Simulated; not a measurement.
# Tl4Pd2Sr2, a composed functional: a self-consistent calculation at fixed positions

Program: an electronic-structure code (development build), plane waves with its own PAW datasets. The cell matches entry 4313943 of the Crystallography Open Database, at 0.997 times its volume per atom.

## Input

Lengths are in Å, energies in eV and positions fractional. Keys for the starting density, mixing and convergence are left out.

```yaml
crystal:
  lattice:
    - [2.2458785, 5.49880573, 0.0]
    - [2.2458785, -5.49880573, 0.0]
    - [0.0, 0.0, -8.14031051]
  atoms:
    - { symbol: Tl, position: [0.14675, 0.85325, 0.44842] }
    - { symbol: Tl, position: [0.85325, 0.14675, 0.94842] }
    - { symbol: Tl, position: [0.85325, 0.14675, 0.55158] }
    - { symbol: Tl, position: [0.14675, 0.85325, 0.05158] }
    - { symbol: Pd, position: [0.28169, 0.71831, 0.75] }
    - { symbol: Pd, position: [0.71831, 0.28169, 0.25] }
    - { symbol: Sr, position: [0.43484, 0.56516, 0.25] }
    - { symbol: Sr, position: [0.56516, 0.43484, 0.75] }
kpoints:
  mp_grid: { grid: [4, 4, 3], shift: [0.5, 0.5, 0.0] }
magnetization:
  spin_polarized: false
scf:
  occupations: { method: fermi_dirac }
  lower_state_search: "off"
hamiltonian:
  pseudopotentials: { kind: paw }
  xc: { exchange: slater, correlation: vwn5 }
basis:
  ecutwfc: 420
```

## Result

- Free energy: -65173.7520 eV per cell, -8146.7190 eV per atom (its zero depends on the PAW datasets)
- Energy extrapolated to zero smearing: -65173.6701 eV per cell
- Valence electrons: 108
- k-points at the start of the run: 12
- Spin: not polarised

Electrons near each atom are the smooth valence density's integral over a sphere (radii in Å: Tl 1.40, Pd 1.40, Sr 1.40). The spheres may overlap, only waves up to 11 Å⁻¹ are summed, and the values aren't ionic charges.

| Atom | Electrons |
|---|---|
| Tl 1 | 11.38 |
| Tl 2 | 11.38 |
| Tl 3 | 11.38 |
| Tl 4 | 11.38 |
| Pd 5 | 17.29 |
| Pd 6 | 17.29 |
| Sr 7 | 8.04 |
| Sr 8 | 8.04 |

Long-wave Fourier components of the smooth valence density, as its integral over the cell times exp(-iG·r), in electrons:

| h k l | d, Å | Re | Im |
|---|---|---|---|
| 1 -1 0 | 5.499 | -30.1 | 0.00 |
| 1 -1 1 | 4.557 | -13.5 | 0.00 |
| 1 -1 -1 | 4.557 | 13.5 | 0.00 |
| 0 1 0 | 4.158 | 4.97 | 0.00 |
| 1 0 0 | 4.158 | 4.97 | 0.00 |
| 0 0 2 | 4.070 | -12.0 | 0.00 |
| 0 1 1 | 3.703 | -13.3 | 0.00 |
| 0 1 -1 | 3.703 | 13.3 | 0.00 |
| 1 0 1 | 3.703 | 13.3 | 0.00 |
| 1 0 -1 | 3.703 | -13.3 | 0.00 |
| 1 -1 2 | 3.272 | 9.57 | 0.00 |
| 1 -1 -2 | 3.272 | 9.57 | 0.00 |
| 0 1 2 | 2.909 | 25.5 | 0.00 |
| 0 1 -2 | 2.909 | 25.5 | 0.00 |

This state isn't known to be the ground state.
